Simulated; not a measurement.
# Au2SrSi2, r2SCAN: a self-consistent calculation at fixed positions

Program: an electronic-structure code (development build), plane waves with its own PAW datasets. The cell matches entry 7209413 of the Crystallography Open Database, at 1.030 times its volume per atom.

## Input

Lengths are in Å, energies in eV and positions fractional. Keys for the starting density, mixing and convergence are left out.

```yaml
crystal:
  lattice:
    - [0.0, 4.413808, 0.0]
    - [4.413808, 0.0, 0.0]
    - [2.206904, 2.206904, -5.120825]
  atoms:
    - { symbol: Au, position: [0.75, 0.25, 0.5] }
    - { symbol: Au, position: [0.25, 0.75, 0.5] }
    - { symbol: Sr, position: [0.0, 0.0, 0.0] }
    - { symbol: Si, position: [0.363, 0.363, 0.274] }
    - { symbol: Si, position: [0.637, 0.637, 0.726] }
kpoints:
  mp_grid: { grid: [5, 5, 4], shift: [0.0, 0.0, 0.5] }
magnetization:
  spin_polarized: false
scf:
  occupations: { method: fermi_dirac }
  lower_state_search: "off"
hamiltonian:
  pseudopotentials: { kind: paw }
  xc: r2scan
basis:
  ecutwfc: 500
```

## Result

- Free energy: -31162.4745 eV per cell, -6232.4949 eV per atom (its zero depends on the PAW datasets)
- Energy extrapolated to zero smearing: -31162.4431 eV per cell
- Valence electrons: 56
- k-points at the start of the run: 30
- Spin: not polarised

Electrons near each atom are the smooth valence density's integral over a sphere (radii in Å: Au 1.40, Sr 1.40, Si 1.40). The spheres may overlap, only waves up to 11 Å⁻¹ are summed, and the values aren't ionic charges.

| Atom | Electrons |
|---|---|
| Au 1 | 18.12 |
| Au 2 | 18.12 |
| Sr 3 | 8.05 |
| Si 4 | 3.49 |
| Si 5 | 3.49 |

Long-wave Fourier components of the smooth valence density, as its integral over the cell times exp(-iG·r), in electrons:

| h k l | d, Å | Re | Im |
|---|---|---|---|
| 0 0 1 | 5.121 | -25.3 | 0.00 |
| 0 1 0 | 4.053 | 3.60 | 0.00 |
| 0 1 1 | 4.053 | 3.60 | 0.00 |
| 1 0 0 | 4.053 | 3.60 | 0.00 |
| 1 0 1 | 4.053 | 3.60 | 0.00 |
| 1 1 1 | 3.121 | -17.1 | 0.00 |
| 1 -1 0 | 3.121 | -17.1 | 0.00 |
| 0 1 2 | 2.700 | 5.21 | 0.00 |
| 0 1 -1 | 2.700 | 5.21 | 0.00 |
| 1 0 2 | 2.700 | 5.21 | 0.00 |
| 1 0 -1 | 2.700 | 5.21 | 0.00 |
| 1 1 0 | 2.665 | 24.6 | 0.00 |
| 1 1 2 | 2.665 | 24.6 | 0.00 |
| 1 -1 1 | 2.665 | 24.6 | 0.00 |

This state isn't known to be the ground state.
